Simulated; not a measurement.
# P3GaLa, PBE: a self-consistent calculation at fixed positions

Program: an electronic-structure code (development build), plane waves with its own PAW datasets. The cell is a known structure type with other elements put in, then strained and with its atoms displaced. It was generated, and needn't be a real material.

## Input

Lengths are in Å, energies in eV and positions fractional. Keys for the starting density, mixing and convergence are left out.

```yaml
crystal:
  lattice:
    - [4.356666, -0.10559, 0.025414]
    - [-0.10559, 4.449166, 0.057743]
    - [0.025414, 0.057743, 4.387423]
  atoms:
    - { symbol: P, position: [0.518912, 0.061269, 0.022607] }
    - { symbol: P, position: [0.965301, 0.529584, 0.004509] }
    - { symbol: P, position: [0.001726, 0.987423, 0.520216] }
    - { symbol: Ga, position: [0.004757, 0.998065, 0.986417] }
    - { symbol: La, position: [0.529257, 0.481073, 0.481033] }
kpoints:
  mp_grid: { grid: [4, 4, 4], shift: [0.5, 0.5, 0.0] }
magnetization:
  spin_polarized: false
scf:
  occupations: { method: fermi_dirac }
  lower_state_search: "off"
hamiltonian:
  pseudopotentials: { kind: paw }
  xc: pbe
basis:
  ecutwfc: 420
```

## Result

- Free energy: -12298.6529 eV per cell, -2459.7306 eV per atom (its zero depends on the PAW datasets)
- Energy extrapolated to zero smearing: -12298.6135 eV per cell
- Valence electrons: 39
- k-points at the start of the run: 32
- Spin: not polarised

Electrons near each atom are the smooth valence density's integral over a sphere (radii in Å: P 1.39, Ga 1.40, La 1.40). The spheres may overlap, only waves up to 11 Å⁻¹ are summed, and the values aren't ionic charges.

| Atom | Electrons |
|---|---|
| P 1 | 4.85 |
| P 2 | 4.87 |
| P 3 | 4.87 |
| Ga 4 | 13.42 |
| La 5 | 8.35 |

Long-wave Fourier components of the smooth valence density, as its integral over the cell times exp(-iG·r), in electrons:

| h k l | d, Å | Re | Im |
|---|---|---|---|
| 0 1 0 | 4.444 | 7.11 | -1.03 |
| 0 0 1 | 4.386 | 7.26 | -0.02 |
| 1 0 0 | 4.353 | 7.30 | 1.92 |
| 1 -1 0 | 3.187 | 11.8 | -3.32 |
| 0 1 1 | 3.164 | 11.3 | 1.52 |
| 1 0 1 | 3.109 | 11.6 | 1.40 |
| 0 1 -1 | 3.081 | 11.4 | -1.23 |
| 1 0 -1 | 3.070 | 11.1 | -2.16 |
| 1 1 0 | 3.037 | 11.5 | 0.57 |
| 1 -1 -1 | 2.591 | 2.09 | -0.92 |
| 1 -1 1 | 2.566 | 1.92 | 0.58 |
| 1 1 1 | 2.529 | 2.20 | 1.21 |
| 1 1 -1 | 2.466 | 2.39 | -0.23 |
| 0 2 0 | 2.222 | 11.2 | 0.06 |

This state isn't known to be the ground state.
